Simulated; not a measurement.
# O6Be2H6, PBE: a self-consistent calculation at fixed positions

Program: an electronic-structure code (development build), plane waves with its own PAW datasets. The cell is a known structure type with other elements put in, at an estimated volume. It was generated, and needn't be a real material.

## Input

Lengths are in Å, energies in eV and positions fractional. Keys for the starting density, mixing and convergence are left out.

```yaml
crystal:
  lattice:
    - [5.634376, 0.0, 0.0]
    - [-2.817188, 4.879515, 0.0]
    - [0.0, 0.0, 3.21556]
  atoms:
    - { symbol: O, position: [0.3946, 0.3117, 0.25] }
    - { symbol: O, position: [0.0829, 0.3946, 0.75] }
    - { symbol: O, position: [0.6883, 0.0829, 0.25] }
    - { symbol: O, position: [0.6054, 0.6883, 0.75] }
    - { symbol: O, position: [0.9171, 0.6054, 0.25] }
    - { symbol: O, position: [0.3117, 0.9171, 0.75] }
    - { symbol: Be, position: [0.3333, 0.6667, 0.25] }
    - { symbol: Be, position: [0.6666, 0.3333, 0.75] }
    - { symbol: H, position: [0.2754, 0.1426, 0.25] }
    - { symbol: H, position: [0.1328, 0.2754, 0.75] }
    - { symbol: H, position: [0.8574, 0.1328, 0.25] }
    - { symbol: H, position: [0.7246, 0.8574, 0.75] }
    - { symbol: H, position: [0.8672, 0.7246, 0.25] }
    - { symbol: H, position: [0.1426, 0.8672, 0.75] }
kpoints:
  mp_grid: { grid: [4, 4, 6], shift: [0.0, 0.0, 0.5] }
magnetization:
  spin_polarized: false
scf:
  occupations: { method: fermi_dirac }
  lower_state_search: "off"
hamiltonian:
  pseudopotentials: { kind: paw }
  xc: pbe
basis:
  ecutwfc: 420
```

## Result

- Free energy: -3675.8347 eV per cell, -262.5596 eV per atom (its zero depends on the PAW datasets)
- Energy extrapolated to zero smearing: -3675.7095 eV per cell
- Valence electrons: 46
- k-points at the start of the run: 30
- Spin: not polarised

Electrons near each atom are the smooth valence density's integral over a sphere (radii in Å: O 0.95, Be 1.31, H 0.66). The spheres may overlap, only waves up to 11 Å⁻¹ are summed, and the values aren't ionic charges.

| Atom | Electrons |
|---|---|
| O 1 | 5.87 |
| O 2 | 5.87 |
| O 3 | 5.87 |
| O 4 | 5.87 |
| O 5 | 5.87 |
| O 6 | 5.87 |
| Be 7 | 1.42 |
| Be 8 | 1.42 |
| H 9 | 1.45 |
| H 10 | 1.45 |
| H 11 | 1.45 |
| H 12 | 1.45 |
| H 13 | 1.45 |
| H 14 | 1.45 |

Long-wave Fourier components of the smooth valence density, as its integral over the cell times exp(-iG·r), in electrons:

| h k l | d, Å | Re | Im |
|---|---|---|---|
| 0 1 0 | 4.880 | -2.71 | 0.00 |
| 1 0 0 | 4.880 | -2.71 | 0.00 |
| 1 -1 0 | 4.880 | -2.71 | 0.00 |
| 1 1 0 | 2.817 | -9.97 | 0.00 |
| 1 -2 0 | 2.817 | -9.97 | 0.00 |
| 2 -1 0 | 2.817 | -9.97 | 0.00 |
| 0 1 1 | 2.685 | -6.87 | 0.00 |
| 0 1 -1 | 2.685 | 6.87 | 0.00 |
| 1 0 1 | 2.685 | 6.87 | 0.00 |
| 1 0 -1 | 2.685 | -6.87 | 0.00 |
| 1 -1 1 | 2.685 | -6.87 | 0.00 |
| 1 -1 -1 | 2.685 | 6.87 | 0.00 |
| 0 2 0 | 2.440 | -1.13 | 0.00 |
| 2 0 0 | 2.440 | -1.13 | 0.00 |

This state isn't known to be the ground state.
